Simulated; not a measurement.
# Gd3Ag3Ga3, PBE: a self-consistent calculation at fixed positions

Program: an electronic-structure code (development build), plane waves with its own PAW datasets. The cell is a known structure type with other elements put in, at an estimated volume. It was generated, and needn't be a real material.

## Input

Lengths are in Å, energies in eV and positions fractional. Keys for the starting density, mixing and convergence are left out.

```yaml
crystal:
  lattice:
    - [7.142586, 0.0, 0.0]
    - [-3.571293, 6.185663, 0.0]
    - [0.0, 0.0, 4.220619]
  atoms:
    - { symbol: Gd, position: [0.41674, 0.0, 0.0] }
    - { symbol: Gd, position: [0.58326, 0.58326, 0.0] }
    - { symbol: Gd, position: [0.0, 0.41674, 0.0] }
    - { symbol: Ag, position: [0.75131, 0.0, 0.5] }
    - { symbol: Ag, position: [0.24869, 0.24869, 0.5] }
    - { symbol: Ag, position: [0.0, 0.75131, 0.5] }
    - { symbol: Ga, position: [0.6667, 0.3333, 0.5] }
    - { symbol: Ga, position: [0.3333, 0.6667, 0.5] }
    - { symbol: Ga, position: [0.0, 0.0, 0.0] }
kpoints:
  mp_grid: { grid: [3, 3, 4], shift: [0.0, 0.0, 0.0] }
magnetization:
  spin_polarized: false
scf:
  occupations: { method: fermi_dirac, width: 0.035 }
  lower_state_search: "off"
hamiltonian:
  pseudopotentials: { kind: paw }
  xc: pbe
basis:
  ecutwfc: 420
```

## Result

- Free energy: -62099.2101 eV per cell, -6899.9122 eV per atom (its zero depends on the PAW datasets)
- Energy extrapolated to zero smearing: -62099.1011 eV per cell
- Valence electrons: 150
- k-points at the start of the run: 12
- Spin: not polarised

Electrons near each atom are the smooth valence density's integral over a sphere (radii in Å: Gd 1.40, Ag 1.40, Ga 1.40). The spheres may overlap, only waves up to 11 Å⁻¹ are summed, and the values aren't ionic charges.

| Atom | Electrons |
|---|---|
| Gd 1 | 15.88 |
| Gd 2 | 15.89 |
| Gd 3 | 15.88 |
| Ag 4 | 18.14 |
| Ag 5 | 18.14 |
| Ag 6 | 18.14 |
| Ga 7 | 12.20 |
| Ga 8 | 12.20 |
| Ga 9 | 12.10 |

Long-wave Fourier components of the smooth valence density, as its integral over the cell times exp(-iG·r), in electrons:

| h k l | d, Å | Re | Im |
|---|---|---|---|
| 1 0 0 | 6.186 | 6.02 | 0.00 |
| 0 1 0 | 6.186 | 6.02 | 0.00 |
| 1 -1 0 | 6.186 | 6.01 | 0.00 |
| 0 0 1 | 4.221 | -16.5 | 0.00 |
| 1 1 0 | 3.571 | 1.24 | 5.63 |
| 2 -1 0 | 3.571 | 1.24 | -5.63 |
| 1 -2 0 | 3.571 | 1.24 | 5.63 |
| 1 0 1 | 3.486 | -3.14 | 0.00 |
| 1 0 -1 | 3.486 | -3.14 | 0.00 |
| 0 1 1 | 3.486 | -3.14 | 0.00 |
| 0 1 -1 | 3.486 | -3.14 | 0.00 |
| 1 -1 1 | 3.486 | -3.13 | 0.00 |
| 1 -1 -1 | 3.486 | -3.13 | 0.00 |
| 2 0 0 | 3.093 | 8.56 | 0.00 |

This state isn't known to be the ground state.
